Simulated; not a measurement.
# Sr8N4Br4, r2SCAN: a self-consistent calculation at fixed positions

Program: an electronic-structure code (development build), plane waves with its own PAW datasets. The cell is a slab in vacuum. It was generated, and needn't be a real material.

## Input

Lengths are in Å, energies in eV and positions fractional. Keys for the starting density, mixing and convergence are left out.

```yaml
crystal:
  lattice:
    - [7.647579, 0.0, 0.0]
    - [-0.039775, 3.890626, 0.0]
    - [0.0, 0.0, 25.028786]
  atoms:
    - { symbol: Sr, position: [0.686918, 0.021518, 0.037152] }
    - { symbol: Sr, position: [0.525751, 0.620537, 0.163727] }
    - { symbol: Sr, position: [0.374638, 0.271693, 0.284387] }
    - { symbol: Sr, position: [0.211804, 0.702011, 0.421413] }
    - { symbol: Sr, position: [0.209881, 0.658215, 0.038065] }
    - { symbol: Sr, position: [0.116671, 0.1972, 0.171769] }
    - { symbol: Sr, position: [0.979402, 0.715565, 0.29807] }
    - { symbol: Sr, position: [0.888161, 0.142591, 0.420843] }
    - { symbol: "N", position: [0.365195, 0.085219, 0.100162] }
    - { symbol: "N", position: [0.240541, 0.72835, 0.237138] }
    - { symbol: "N", position: [0.079904, 0.204299, 0.35109] }
    - { symbol: "N", position: [0.958612, 0.701207, 0.489943] }
    - { symbol: Br, position: [0.909155, 0.581773, 0.107959] }
    - { symbol: Br, position: [0.750289, 0.091418, 0.232962] }
    - { symbol: Br, position: [0.609735, 0.67104, 0.361797] }
    - { symbol: Br, position: [0.460301, 0.245944, 0.473314] }
kpoints:
  mp_grid: { grid: [3, 5, 1], shift: [0.0, 0.5, 0.0] }
magnetization:
  spin_polarized: false
scf:
  occupations: { method: fermi_dirac, width: 0.0963 }
  lower_state_search: "off"
hamiltonian:
  pseudopotentials: { kind: paw }
  xc: r2scan
basis:
  ecutwfc: 500
```

## Result

- Free energy: -41164.5862 eV per cell, -2572.7866 eV per atom (its zero depends on the PAW datasets)
- Energy extrapolated to zero smearing: -41164.4041 eV per cell
- Valence electrons: 128
- k-points at the start of the run: 8
- Spin: not polarised

Electrons near each atom are the smooth valence density's integral over a sphere (radii in Å: Sr 1.40, N 1.02, Br 1.40). The spheres may overlap, only waves up to 11 Å⁻¹ are summed, and the values aren't ionic charges.

| Atom | Electrons |
|---|---|
| Sr 1 | 7.99 |
| Sr 2 | 8.05 |
| Sr 3 | 8.15 |
| Sr 4 | 8.10 |
| Sr 5 | 8.03 |
| Sr 6 | 8.15 |
| Sr 7 | 8.23 |
| Sr 8 | 8.21 |
| N 9 | 4.59 |
| N 10 | 4.72 |
| N 11 | 4.75 |
| N 12 | 4.36 |
| Br 13 | 6.27 |
| Br 14 | 6.22 |
| Br 15 | 6.16 |
| Br 16 | 6.12 |

Long-wave Fourier components of the smooth valence density, as its integral over the cell times exp(-iG·r), in electrons:

| h k l | d, Å | Re | Im |
|---|---|---|---|
| 0 0 1 | 25.029 | -2.38 | -79.9 |
| 0 0 2 | 12.514 | 1.27 | 0.94 |
| 0 0 3 | 8.343 | -1.27 | -24.2 |
| 1 0 0 | 7.647 | 8.15 | -10.5 |
| 1 0 1 | 7.313 | -16.4 | -5.15 |
| 1 0 -1 | 7.313 | 0.35 | 5.04 |
| 1 0 2 | 6.525 | -0.21 | 11.8 |
| 1 0 -2 | 6.525 | 1.49 | -4.41 |
| 0 0 4 | 6.257 | 3.68 | 0.75 |
| 1 0 3 | 5.637 | 3.46 | -1.97 |
| 1 0 -3 | 5.637 | 2.10 | 5.32 |
| 0 0 5 | 5.006 | -0.25 | -16.9 |
| 1 0 4 | 4.843 | -1.75 | -0.87 |
| 1 0 -4 | 4.843 | -3.72 | -2.05 |

This state isn't known to be the ground state.
